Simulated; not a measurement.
# Cr, a composed functional: a self-consistent calculation at fixed positions

Program: an electronic-structure code (development build), plane waves with its own PAW datasets. The system is an isolated atom, molecule or cluster in a periodic box.

## Input

Lengths are in Å, energies in eV and positions fractional. Keys for the starting density, mixing and convergence are left out.

```yaml
crystal:
  lattice:
    - [8.747646, 0.0, 0.0]
    - [0.0, 8.812703, 0.0]
    - [0.0, 0.0, 8.763679]
  atoms:
    - { symbol: Cr, position: [0.411181, 0.212075, 0.296329] }
kpoints:
  mp_grid: { grid: [1, 1, 1], shift: [0.0, 0.0, 0.0] }
magnetization:
  spin_polarized: false
scf:
  occupations: { method: fermi_dirac }
  lower_state_search: "off"
hamiltonian:
  pseudopotentials: { kind: paw }
  xc: { exchange: pbe, correlation: lda }
basis:
  ecutwfc: 420
```

## Result

- Free energy: -3396.0812 eV per cell, -3396.0812 eV per atom (its zero depends on the PAW datasets)
- Energy extrapolated to zero smearing: -3395.6800 eV per cell
- Valence electrons: 14
- k-points at the start of the run: 1
- Spin: not polarised

Electrons near each atom are the smooth valence density's integral over a sphere (radii in Å: Cr 1.40). The spheres may overlap, only waves up to 11 Å⁻¹ are summed, and the values aren't ionic charges.

| Atom | Electrons |
|---|---|
| Cr 1 | 12.58 |

Long-wave Fourier components of the smooth valence density, as its integral over the cell times exp(-iG·r), in electrons:

| h k l | d, Å | Re | Im |
|---|---|---|---|
| 0 1 0 | 8.813 | 3.10 | -12.8 |
| 0 0 1 | 8.764 | -3.76 | -12.6 |
| 1 0 0 | 8.748 | -11.1 | -6.94 |
| 0 1 1 | 6.214 | -12.4 | 0.65 |
| 0 1 -1 | 6.214 | 10.7 | 6.25 |
| 1 1 0 | 6.208 | -8.85 | 8.66 |
| 1 -1 0 | 6.208 | 3.89 | -11.8 |
| 1 0 1 | 6.191 | -3.27 | 11.9 |
| 1 0 -1 | 6.191 | 9.29 | -8.17 |
| 1 1 1 | 5.066 | 10.3 | 5.69 |
| 1 1 -1 | 5.066 | -5.47 | -10.4 |
| 1 -1 1 | 5.066 | -11.8 | -0.34 |
| 1 -1 -1 | 5.066 | 9.63 | 6.75 |
| 0 2 0 | 4.406 | -9.99 | -5.16 |

A later search on this cell and these settings reached a state 17 meV per atom lower, so the state above isn't the ground state.
